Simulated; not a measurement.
# O4Na2Mn2, PBE: a self-consistent calculation at fixed positions

Program: an electronic-structure code (development build), plane waves with its own PAW datasets. The cell matches entry 1527919 of the Crystallography Open Database, at 1.010 times its volume per atom.

## Input

Lengths are in Å, energies in eV and positions fractional. Keys for the starting density, mixing and convergence are left out.

```yaml
crystal:
  lattice:
    - [4.78656885, 0.0, 0.0]
    - [0.0, 2.86190657, 0.0]
    - [0.0, 0.0, 6.33191812]
  atoms:
    - { symbol: O, position: [0.25, 0.75, 0.875] }
    - { symbol: O, position: [0.75, 0.25, 0.125] }
    - { symbol: Na, position: [0.25, 0.25, 0.125] }
    - { symbol: Na, position: [0.75, 0.75, 0.875] }
    - { symbol: Mn, position: [0.25, 0.25, 0.625] }
    - { symbol: Mn, position: [0.75, 0.75, 0.375] }
    - { symbol: O, position: [0.25, 0.75, 0.375] }
    - { symbol: O, position: [0.75, 0.25, 0.625] }
kpoints:
  mp_grid: { grid: [4, 6, 3], shift: [0.0, 0.5, 0.5] }
magnetization:
  spin_polarized: true
scf:
  occupations: { method: fermi_dirac }
hamiltonian:
  pseudopotentials: { kind: paw }
  xc: pbe
basis:
  ecutwfc: 420
```

## Result

- Free energy: -13041.2488 eV per cell, -1630.1561 eV per atom (its zero depends on the PAW datasets)
- Energy extrapolated to zero smearing: -13041.2145 eV per cell
- Valence electrons: 72
- k-points at the start of the run: 36 (the crystal's symmetry wasn't imposed)
- Spin: collinear
- Total spin moment of the cell: about 0.0 μB

Electrons near each atom are the smooth valence density's integral over a sphere (radii in Å: O 0.95, Na 1.40, Mn 1.40). The spheres may overlap, only waves up to 11 Å⁻¹ are summed, and the values aren't ionic charges. The spin moments are the program's own, from other spheres that don't overlap.

| Atom | Electrons | Spin moment, μB |
|---|---|---|
| O 1 | 5.58 | -0.02 |
| O 2 | 5.58 | 0.02 |
| Na 3 | 8.89 | 0.00 |
| Na 4 | 8.89 | 0.00 |
| Mn 5 | 14.18 | 3.44 |
| Mn 6 | 14.18 | -3.44 |
| O 7 | 5.61 | -0.06 |
| O 8 | 5.61 | 0.06 |

Long-wave Fourier components of the smooth valence density, as its integral over the cell times exp(-iG·r), in electrons:

| h k l | d, Å | Re | Im |
|---|---|---|---|
| 0 0 1 | 6.332 | -7.33 | 0.00 |
| 1 0 1 | 3.818 | 6.02 | 0.00 |
| 1 0 -1 | 3.818 | -6.02 | 0.00 |
| 1 0 2 | 2.641 | -15.2 | 0.00 |
| 1 0 -2 | 2.641 | 15.2 | 0.00 |
| 0 1 1 | 2.608 | 4.31 | 0.00 |
| 0 1 -1 | 2.608 | -4.31 | 0.00 |
| 1 1 0 | 2.456 | -14.9 | 0.00 |
| 1 -1 0 | 2.456 | 14.9 | 0.00 |
| 2 0 0 | 2.393 | -44.4 | 0.00 |
| 1 1 1 | 2.290 | 3.76 | 0.00 |
| 1 1 -1 | 2.290 | 3.76 | 0.00 |
| 1 -1 1 | 2.290 | -3.76 | 0.00 |
| 1 -1 -1 | 2.290 | -3.76 | 0.00 |

This state isn't known to be the ground state.
